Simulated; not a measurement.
# Ir5Th, PBE: a self-consistent calculation at fixed positions

Program: an electronic-structure code (development build), plane waves with its own PAW datasets. The cell is strained, with displaced atoms. It was generated, and needn't be a real material.

## Input

Lengths are in Å, energies in eV and positions fractional. Keys for the starting density, mixing and convergence are left out.

```yaml
crystal:
  lattice:
    - [5.356981, -0.0883, -0.119342]
    - [-2.754961, 4.660705, 0.176771]
    - [-0.096282, 0.109088, 4.180807]
  atoms:
    - { symbol: Ir, position: [0.360653, 0.681962, 0.029569] }
    - { symbol: Ir, position: [0.633812, 0.287494, 0.004464] }
    - { symbol: Ir, position: [0.477105, 0.003102, 0.523657] }
    - { symbol: Ir, position: [0.50853, 0.495766, 0.478714] }
    - { symbol: Ir, position: [0.989189, 0.47861, 0.484211] }
    - { symbol: Th, position: [0.014804, 0.992175, 0.973713] }
kpoints:
  mp_grid: { grid: [4, 4, 4], shift: [0.0, 0.0, 0.5] }
magnetization:
  spin_polarized: false
scf:
  occupations: { method: fermi_dirac }
  lower_state_search: "off"
hamiltonian:
  pseudopotentials: { kind: paw }
  xc: pbe
basis:
  ecutwfc: 420
```

## Result

- Free energy: -72911.6146 eV per cell, -12151.9358 eV per atom (its zero depends on the PAW datasets)
- Energy extrapolated to zero smearing: -72911.5152 eV per cell
- Valence electrons: 97
- k-points at the start of the run: 32
- Spin: not polarised

Electrons near each atom are the smooth valence density's integral over a sphere (radii in Å: Ir 1.40, Th 1.40). The spheres may overlap, only waves up to 11 Å⁻¹ are summed, and the values aren't ionic charges.

| Atom | Electrons |
|---|---|
| Ir 1 | 16.37 |
| Ir 2 | 16.44 |
| Ir 3 | 16.47 |
| Ir 4 | 16.32 |
| Ir 5 | 16.21 |
| Th 6 | 8.60 |

Long-wave Fourier components of the smooth valence density, as its integral over the cell times exp(-iG·r), in electrons:

| h k l | d, Å | Re | Im |
|---|---|---|---|
| 1 -1 0 | 4.692 | -19.6 | -2.38 |
| 0 1 0 | 4.610 | -14.8 | -2.90 |
| 1 0 0 | 4.566 | -23.5 | -1.28 |
| 0 0 1 | 4.174 | -6.17 | -2.71 |
| 1 -1 -1 | 3.223 | 2.28 | 2.06 |
| 0 1 1 | 3.175 | 9.17 | 6.84 |
| 1 0 -1 | 3.100 | 1.47 | -1.23 |
| 1 0 1 | 3.062 | -0.21 | 0.65 |
| 1 -1 1 | 3.023 | 5.37 | 1.64 |
| 0 1 -1 | 3.019 | 6.02 | -4.09 |
| 1 -2 0 | 2.702 | 11.1 | -6.05 |
| 2 -1 0 | 2.675 | 10.7 | 2.08 |
| 1 1 0 | 2.630 | 10.0 | -1.35 |
| 2 -2 0 | 2.346 | 16.1 | 0.79 |

This state isn't known to be the ground state.
